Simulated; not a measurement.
# Cl2B6Zn4, r2SCAN: a self-consistent calculation at fixed positions

Program: an electronic-structure code (development build), plane waves with its own PAW datasets. The cell is a slab in vacuum. It was generated, and needn't be a real material.

## Input

Lengths are in Å, energies in eV and positions fractional. Keys for the starting density, mixing and convergence are left out.

```yaml
crystal:
  lattice:
    - [3.388985, 0.0, 0.0]
    - [-0.71336, 13.601823, 0.0]
    - [0.0, 0.0, 12.522658]
  atoms:
    - { symbol: Cl, position: [0.237445, 0.505453, 0.122339] }
    - { symbol: Cl, position: [0.224956, 0.000899, 0.098421] }
    - { symbol: B, position: [0.974039, 0.2515, 0.069505] }
    - { symbol: B, position: [0.989349, 0.750744, 0.15559] }
    - { symbol: B, position: [0.279081, 0.2552, 0.192727] }
    - { symbol: B, position: [0.453303, 0.752239, 0.162191] }
    - { symbol: B, position: [0.494145, 0.253952, 0.077782] }
    - { symbol: B, position: [0.25398, 0.741719, 0.036718] }
    - { symbol: Zn, position: [0.714872, 0.373757, 0.193048] }
    - { symbol: Zn, position: [0.763514, 0.869691, 0.042925] }
    - { symbol: Zn, position: [0.741408, 0.130844, 0.189336] }
    - { symbol: Zn, position: [0.747656, 0.624381, 0.035232] }
kpoints:
  mp_grid: { grid: [5, 2, 1], shift: [0.5, 0.0, 0.0] }
magnetization:
  spin_polarized: false
scf:
  occupations: { method: methfessel_paxton, width: 0.0229 }
  lower_state_search: "off"
hamiltonian:
  pseudopotentials: { kind: paw }
  xc: r2scan
basis:
  ecutwfc: 500
```

## Result

- Free energy: -16400.7252 eV per cell, -1366.7271 eV per atom (its zero depends on the PAW datasets)
- Energy extrapolated to zero smearing: -16400.7255 eV per cell
- Valence electrons: 80
- k-points at the start of the run: 6
- Spin: not polarised

Electrons near each atom are the smooth valence density's integral over a sphere (radii in Å: Cl 1.28, B 1.15, Zn 1.40). The spheres may overlap, only waves up to 11 Å⁻¹ are summed, and the values aren't ionic charges.

| Atom | Electrons |
|---|---|
| Cl 1 | 6.23 |
| Cl 2 | 6.22 |
| B 3 | 2.99 |
| B 4 | 3.15 |
| B 5 | 2.94 |
| B 6 | 3.11 |
| B 7 | 3.29 |
| B 8 | 2.90 |
| Zn 9 | 11.12 |
| Zn 10 | 11.09 |
| Zn 11 | 11.03 |
| Zn 12 | 11.06 |

Long-wave Fourier components of the smooth valence density, as its integral over the cell times exp(-iG·r), in electrons:

| h k l | d, Å | Re | Im |
|---|---|---|---|
| 0 1 0 | 13.602 | -0.85 | 0.06 |
| 0 0 1 | 12.523 | 53.4 | -46.7 |
| 0 1 1 | 9.213 | -10.9 | 10.6 |
| 0 1 -1 | 9.213 | 11.1 | 8.91 |
| 0 2 0 | 6.801 | -5.30 | -0.34 |
| 0 0 2 | 6.261 | 6.51 | -47.5 |
| 0 2 1 | 5.976 | -1.86 | 2.16 |
| 0 2 -1 | 5.976 | -3.04 | -3.68 |
| 0 1 2 | 5.688 | -1.55 | 23.6 |
| 0 1 -2 | 5.688 | 4.32 | 23.9 |
| 0 2 2 | 4.606 | 1.27 | -0.80 |
| 0 2 -2 | 4.606 | 0.62 | -1.55 |
| 0 3 0 | 4.534 | -0.57 | 0.76 |
| 0 3 1 | 4.263 | -8.35 | 9.70 |

This state isn't known to be the ground state.
